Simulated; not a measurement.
# Cl2O8Cu4As2, a composed functional: a self-consistent calculation at fixed positions

Program: an electronic-structure code (development build), plane waves with its own PAW datasets. The cell is strained, with displaced atoms. It was generated, and needn't be a real material.

## Input

Lengths are in Å, energies in eV and positions fractional. Keys for the starting density, mixing and convergence are left out.

```yaml
crystal:
  lattice:
    - [6.943947, -0.050279, 0.035172]
    - [-0.048173, 6.694353, 0.026459]
    - [-0.072074, 0.020494, 4.978397]
  atoms:
    - { symbol: Cl, position: [0.244451, 0.2412, 0.851014] }
    - { symbol: Cl, position: [0.752502, 0.728059, 0.156178] }
    - { symbol: O, position: [0.193083, 0.544572, 0.299772] }
    - { symbol: O, position: [0.814351, 0.04201, 0.675005] }
    - { symbol: O, position: [0.794891, 0.455654, 0.691026] }
    - { symbol: O, position: [0.203735, 0.947398, 0.308659] }
    - { symbol: Cu, position: [0.989112, 0.993859, 0.971606] }
    - { symbol: Cu, position: [0.999204, 0.50028, 0.001597] }
    - { symbol: O, position: [0.459149, 0.756862, 0.686536] }
    - { symbol: O, position: [0.54239, 0.235986, 0.331605] }
    - { symbol: O, position: [0.074154, 0.745297, 0.780807] }
    - { symbol: O, position: [0.934377, 0.24014, 0.250289] }
    - { symbol: Cu, position: [0.276779, 0.24882, 0.337537] }
    - { symbol: Cu, position: [0.725438, 0.746799, 0.662584] }
    - { symbol: As, position: [0.244805, 0.750822, 0.479565] }
    - { symbol: As, position: [0.750314, 0.246091, 0.498119] }
kpoints:
  mp_grid: { grid: [3, 3, 4], shift: [0.5, 0.5, 0.0] }
magnetization:
  spin_polarized: false
scf:
  occupations: { method: fermi_dirac }
  lower_state_search: "off"
hamiltonian:
  pseudopotentials: { kind: paw }
  xc: { exchange: { pbe: 0.34, slater: 0.66 }, correlation: lyp }
basis:
  ecutwfc: 420
```

## Result

- Free energy: -42310.5113 eV per cell, -2644.4070 eV per atom (its zero depends on the PAW datasets)
- Energy extrapolated to zero smearing: -42310.2822 eV per cell
- Valence electrons: 168
- k-points at the start of the run: 19
- Spin: not polarised

Electrons near each atom are the smooth valence density's integral over a sphere (radii in Å: Cl 1.28, O 0.95, Cu 1.40, As 1.40). The spheres may overlap, only waves up to 11 Å⁻¹ are summed, and the values aren't ionic charges.

| Atom | Electrons |
|---|---|
| Cl 1 | 6.18 |
| Cl 2 | 6.19 |
| O 3 | 5.74 |
| O 4 | 5.77 |
| O 5 | 5.69 |
| O 6 | 5.83 |
| Cu 7 | 18.57 |
| Cu 8 | 18.56 |
| O 9 | 5.60 |
| O 10 | 5.76 |
| O 11 | 5.58 |
| O 12 | 5.62 |
| Cu 13 | 18.68 |
| Cu 14 | 18.72 |
| As 15 | 16.27 |
| As 16 | 16.44 |

Long-wave Fourier components of the smooth valence density, as its integral over the cell times exp(-iG·r), in electrons:

| h k l | d, Å | Re | Im |
|---|---|---|---|
| 1 0 0 | 6.943 | 37.3 | 1.04 |
| 0 1 0 | 6.694 | 0.54 | 1.06 |
| 0 0 1 | 4.979 | -14.2 | 0.81 |
| 1 -1 0 | 4.854 | 5.84 | -1.24 |
| 1 1 0 | 4.785 | -6.39 | 0.93 |
| 1 0 -1 | 4.064 | 68.8 | -2.87 |
| 1 0 1 | 4.028 | 4.90 | 2.06 |
| 0 1 1 | 4.010 | -34.0 | 4.82 |
| 0 1 -1 | 3.979 | 30.4 | -0.53 |
| 1 -1 -1 | 3.497 | 17.9 | -5.22 |
| 2 0 0 | 3.472 | -28.5 | 1.71 |
| 1 -1 1 | 3.454 | 6.77 | 4.91 |
| 1 1 -1 | 3.451 | -19.0 | -0.93 |
| 1 1 1 | 3.449 | -6.95 | 2.81 |

This state isn't known to be the ground state.
